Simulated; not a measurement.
# Au2Cu2S4, r2SCAN +U: a self-consistent calculation at fixed positions

Program: an electronic-structure code (development build), plane waves with its own PAW datasets. The cell is a known structure type with other elements put in, at an estimated volume. It was generated, and needn't be a real material.

## Input

Lengths are in Å, energies in eV and positions fractional. Keys for the starting density, mixing and convergence are left out.

```yaml
crystal:
  lattice:
    - [0.0, 5.53459312, 0.0]
    - [5.53459312, 0.0, 0.0]
    - [2.76729607, 2.76729607, -4.94383792]
  atoms:
    - { symbol: Au, position: [0.0, 0.0, 0.0] }
    - { symbol: Au, position: [0.75, 0.25, 0.5] }
    - { symbol: Cu, position: [0.5, 0.5, 0.0], spin: 1.0 }
    - { symbol: Cu, position: [0.25, 0.75, 0.5], spin: -1.0 }
    - { symbol: S, position: [0.375, 0.405, 0.75] }
    - { symbol: S, position: [0.595, 0.125, 0.25] }
    - { symbol: S, position: [0.875, 0.845, 0.75] }
    - { symbol: S, position: [0.155, 0.625, 0.25] }
kpoints:
  mp_grid: { grid: [4, 4, 4], shift: [0.0, 0.0, 0.5] }
magnetization:
  spin_polarized: true
scf:
  occupations: { method: cold, width: 0.0216 }
hamiltonian:
  pseudopotentials: { kind: paw }
  xc: r2scan
  hubbard:
    projectors: all-electron-ortho-atomic
    sites: [{ species: Cu, l: d, u_eff: 5.58 }]
basis:
  ecutwfc: 500
```

## Result

- Free energy: -43211.2879 eV per cell, -5401.4110 eV per atom (its zero depends on the PAW datasets)
- Energy extrapolated to zero smearing: -43211.2877 eV per cell
- Valence electrons: 100
- k-points at the start of the run: 12
- Spin: collinear, with every site's spin moment under 0.01 μB

Electrons near each atom are the smooth valence density's integral over a sphere (radii in Å: Au 1.40, Cu 1.40, S 1.32). The spheres may overlap, only waves up to 11 Å⁻¹ are summed, and the values aren't ionic charges.

| Atom | Electrons |
|---|---|
| Au 1 | 17.95 |
| Au 2 | 17.95 |
| Cu 3 | 19.08 |
| Cu 4 | 19.08 |
| S 5 | 5.46 |
| S 6 | 5.46 |
| S 7 | 5.46 |
| S 8 | 5.46 |

Long-wave Fourier components of the smooth valence density, as its integral over the cell times exp(-iG·r), in electrons:

| h k l | d, Å | Re | Im |
|---|---|---|---|
| 0 1 0 | 4.830 | -2.62 | 2.62 |
| 0 1 1 | 4.830 | -2.62 | -2.62 |
| 1 0 0 | 4.830 | -2.62 | -2.62 |
| 1 0 1 | 4.830 | -2.62 | 2.62 |
| 1 -1 1 | 3.068 | 53.3 | 10.4 |
| 1 1 0 | 3.068 | 53.3 | 10.4 |
| 1 1 2 | 3.068 | 53.3 | -10.4 |
| 1 -1 -1 | 3.068 | 53.3 | -10.4 |
| 1 0 2 | 2.832 | -2.55 | -2.55 |
| 0 1 2 | 2.832 | -2.55 | 2.55 |
| 0 1 -1 | 2.832 | -2.55 | -2.55 |
| 1 0 -1 | 2.832 | -2.55 | 2.55 |
| 0 2 1 | 2.767 | 41.2 | 0.00 |
| 2 0 1 | 2.767 | 41.2 | 0.00 |

This state isn't known to be the ground state.
